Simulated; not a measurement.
# MoO6RuSr2, PBEsol with spin-orbit coupling: a self-consistent calculation at fixed positions

Program: an electronic-structure code (development build), plane waves with its own PAW datasets. The cell is a known structure type with other elements put in, at an estimated volume. It was generated, and needn't be a real material.

## Input

Lengths are in Å, energies in eV and positions fractional. Keys for the starting density, mixing and convergence are left out.

```yaml
crystal:
  lattice:
    - [0.0, 3.944215, 3.944215]
    - [3.944215, 0.0, 3.944215]
    - [3.944215, 3.944215, 0.0]
  atoms:
    - { symbol: Mo, position: [0.0, 0.0, 0.0] }
    - { symbol: O, position: [0.75, 0.25, 0.25] }
    - { symbol: O, position: [0.25, 0.75, 0.25] }
    - { symbol: O, position: [0.25, 0.75, 0.75] }
    - { symbol: O, position: [0.75, 0.25, 0.75] }
    - { symbol: O, position: [0.25, 0.25, 0.75] }
    - { symbol: O, position: [0.75, 0.75, 0.25] }
    - { symbol: Ru, position: [0.5, 0.5, 0.5] }
    - { symbol: Sr, position: [0.25, 0.25, 0.25] }
    - { symbol: Sr, position: [0.75, 0.75, 0.75] }
kpoints:
  mp_grid: { grid: [4, 4, 4], shift: [0.0, 0.0, 0.0] }
magnetization:
  noncollinear: true
  spin_orbit: true
scf:
  occupations: { method: fermi_dirac }
hamiltonian:
  pseudopotentials: { kind: paw_fr }
  xc: pbesol
basis:
  ecutwfc: 420
```

## Result

- Free energy: -21074.5584 eV per cell, -2107.4558 eV per atom (its zero depends on the PAW datasets)
- Energy extrapolated to zero smearing: -21074.5034 eV per cell
- Valence electrons: 86
- k-points at the start of the run: 8
- Spin: spinor wavefunctions, with every site's spin moment under 0.01 μB

Electrons near each atom are the smooth valence density's integral over a sphere (radii in Å: Mo 1.40, O 0.95, Ru 1.40, Sr 1.40). The spheres may overlap, only waves up to 11 Å⁻¹ are summed, and the values aren't ionic charges.

| Atom | Electrons |
|---|---|
| Mo 1 | 13.45 |
| O 2 | 5.73 |
| O 3 | 5.73 |
| O 4 | 5.73 |
| O 5 | 5.73 |
| O 6 | 5.73 |
| O 7 | 5.73 |
| Ru 8 | 15.99 |
| Sr 9 | 8.04 |
| Sr 10 | 8.04 |

Long-wave Fourier components of the smooth valence density, as its integral over the cell times exp(-iG·r), in electrons:

| h k l | d, Å | Re | Im |
|---|---|---|---|
| 0 1 0 | 4.554 | -2.15 | 0.00 |
| 1 0 0 | 4.554 | -2.15 | 0.00 |
| 1 1 1 | 4.554 | -2.15 | 0.00 |
| 0 0 1 | 4.554 | -2.15 | 0.00 |
| 0 1 1 | 3.944 | 19.1 | 0.00 |
| 1 0 1 | 3.944 | 19.1 | 0.00 |
| 1 1 0 | 3.944 | 19.1 | 0.00 |
| 1 2 1 | 2.789 | 15.8 | 0.00 |
| 2 1 1 | 2.789 | 15.8 | 0.00 |
| 0 1 -1 | 2.789 | 15.8 | 0.00 |
| 1 0 -1 | 2.789 | 15.8 | 0.00 |
| 1 1 2 | 2.789 | 15.8 | 0.00 |
| 1 -1 0 | 2.789 | 15.8 | 0.00 |
| 0 1 2 | 2.378 | -1.77 | 0.00 |

This state isn't known to be the ground state.
